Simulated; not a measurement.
# Ce2As4Cr2, a composed functional: a self-consistent calculation at fixed positions

Program: an electronic-structure code (development build), plane waves with its own PAW datasets. The cell is a known structure type with other elements put in, at an estimated volume. It was generated, and needn't be a real material.

## Input

Lengths are in Å, energies in eV and positions fractional. Keys for the starting density, mixing and convergence are left out.

```yaml
crystal:
  lattice:
    - [3.90282629, 0.0, 0.0]
    - [0.0, 3.90282629, 0.0]
    - [0.0, 0.0, 9.897932]
  atoms:
    - { symbol: Ce, position: [0.25, 0.25, 0.23673], spin: 1.0 }
    - { symbol: Ce, position: [0.75, 0.75, 0.76327], spin: -1.0 }
    - { symbol: As, position: [0.75, 0.25, 0.0] }
    - { symbol: As, position: [0.25, 0.75, 0.0] }
    - { symbol: As, position: [0.75, 0.75, 0.33681] }
    - { symbol: As, position: [0.25, 0.25, 0.66319] }
    - { symbol: Cr, position: [0.75, 0.25, 0.5], spin: 3.0 }
    - { symbol: Cr, position: [0.25, 0.75, 0.5], spin: -3.0 }
  symmetry: { detect: false, time_reversal: true }
kpoints:
  mp_grid: { grid: [5, 5, 2], shift: [0.0, 0.0, 0.0] }
magnetization:
  spin_polarized: true
scf:
  occupations: { method: gaussian, width: 0.0556 }
  lower_state_search: "off"
hamiltonian:
  pseudopotentials: { kind: paw }
  xc:
    exchange: { pbe: { weight: 1.0, kappa: 1.015, mu: 0.2358 } }
    correlation: { pbe: 1.0 }
basis:
  ecutwfc: 420
```

## Result

- Free energy: -39436.8015 eV per cell, -4929.6002 eV per atom (its zero depends on the PAW datasets)
- Energy extrapolated to zero smearing: -39436.7935 eV per cell
- Valence electrons: 112
- k-points at the start of the run: 26
- Spin: collinear
- Total spin moment of the cell: about -0.1 μB

Electrons near each atom are the smooth valence density's integral over a sphere (radii in Å: Ce 1.40, As 1.40, Cr 1.40). The spheres may overlap, only waves up to 11 Å⁻¹ are summed, and the values aren't ionic charges. The spin moments are the program's own, from other spheres that don't overlap.

| Atom | Electrons | Spin moment, μB |
|---|---|---|
| Ce 1 | 9.45 | -0.01 |
| Ce 2 | 9.45 | -0.01 |
| As 3 | 14.09 | 0.01 |
| As 4 | 14.09 | -0.01 |
| As 5 | 14.47 | 0.00 |
| As 6 | 14.47 | 0.00 |
| Cr 7 | 13.50 | 2.55 |
| Cr 8 | 13.50 | -2.55 |

Long-wave Fourier components of the smooth valence density, as its integral over the cell times exp(-iG·r), in electrons:

| h k l | d, Å | Re | Im |
|---|---|---|---|
| 0 0 1 | 9.898 | -11.2 | 0.00 |
| 0 0 2 | 4.949 | 21.3 | 0.00 |
| 0 1 1 | 3.631 | 7.21 | 0.00 |
| 0 1 -1 | 3.631 | -7.21 | 0.00 |
| 1 0 1 | 3.631 | 7.21 | 0.00 |
| 1 0 -1 | 3.631 | -7.21 | 0.00 |
| 0 0 3 | 3.299 | 20.0 | 0.00 |
| 0 1 2 | 3.064 | -19.7 | 0.00 |
| 0 1 -2 | 3.064 | 19.7 | 0.00 |
| 1 0 2 | 3.064 | -19.7 | 0.00 |
| 1 0 -2 | 3.064 | 19.7 | 0.00 |
| 1 1 0 | 2.760 | 9.92 | 0.00 |
| 1 -1 0 | 2.760 | -9.92 | 0.00 |
| 1 1 1 | 2.658 | 10.3 | 0.00 |

This state isn't known to be the ground state. An open f shell has many self-consistent states, and a run often ends in a higher one.
